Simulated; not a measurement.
# CuCrS2, r2SCAN: a self-consistent calculation at fixed positions

Program: an electronic-structure code (development build), plane waves with its own PAW datasets. The cell is strained, with displaced atoms. It was generated, and needn't be a real material.

## Input

Lengths are in Å, energies in eV and positions fractional. Keys for the starting density, mixing and convergence are left out.

```yaml
crystal:
  lattice:
    - [1.803968, 3.08431, 0.03494]
    - [-1.732106, 3.04282, 0.037417]
    - [-0.02838, -1.967731, 6.234006]
  atoms:
    - { symbol: Cu, position: [0.179582, 0.110209, 0.453397] }
    - { symbol: Cr, position: [0.033484, 0.933567, 0.962996] }
    - { symbol: S, position: [0.228289, 0.318947, 0.772668] }
    - { symbol: S, position: [0.688353, 0.757879, 0.195977] }
kpoints:
  mp_grid: { grid: [6, 6, 3], shift: [0.0, 0.5, 0.5] }
magnetization:
  spin_polarized: true
scf:
  occupations: { method: fermi_dirac }
hamiltonian:
  pseudopotentials: { kind: paw }
  xc: r2scan
basis:
  ecutwfc: 500
```

## Result

- Free energy: -11827.6141 eV per cell, -2956.9035 eV per atom (its zero depends on the PAW datasets)
- Energy extrapolated to zero smearing: -11827.6114 eV per cell
- Valence electrons: 45
- k-points at the start of the run: 54
- Spin: collinear
- Total spin moment of the cell: about 3.0 μB

Electrons near each atom are the smooth valence density's integral over a sphere (radii in Å: Cu 1.40, Cr 1.40, S 1.32). The spheres may overlap, only waves up to 11 Å⁻¹ are summed, and the values aren't ionic charges. The spin moments are the program's own, from other spheres that don't overlap.

| Atom | Electrons | Spin moment, μB |
|---|---|---|
| Cu 1 | 18.62 | -0.02 |
| Cr 2 | 13.52 | 2.50 |
| S 3 | 5.82 | -0.05 |
| S 4 | 5.44 | -0.02 |

Long-wave Fourier components of the smooth valence density, as the integral over the cell of the density times exp(-iG·r), in electrons:

| h k l | d, Å | Re | Im |
|---|---|---|---|
| 0 0 1 | 6.257 | -2.41 | -1.98 |
| 0 0 2 | 3.128 | 16.0 | 11.5 |
| 1 0 0 | 3.057 | 14.8 | -15.4 |
| 1 1 -1 | 3.011 | 17.3 | 12.2 |
| 0 1 0 | 2.999 | 18.7 | -5.29 |
| 1 1 0 | 2.932 | 0.58 | -12.2 |
| 1 0 -1 | 2.929 | 1.15 | 9.41 |
| 0 1 -1 | 2.873 | -3.57 | 15.3 |
| 1 0 1 | 2.595 | 2.77 | 11.5 |
| 0 1 1 | 2.562 | -2.40 | 9.86 |
| 1 1 -2 | 2.537 | 1.69 | -11.8 |
| 1 1 1 | 2.401 | 4.94 | 16.1 |
| 1 0 -2 | 2.375 | 3.16 | -17.8 |
| 0 1 -2 | 2.343 | 10.7 | -12.2 |

This state isn't known to be the ground state.
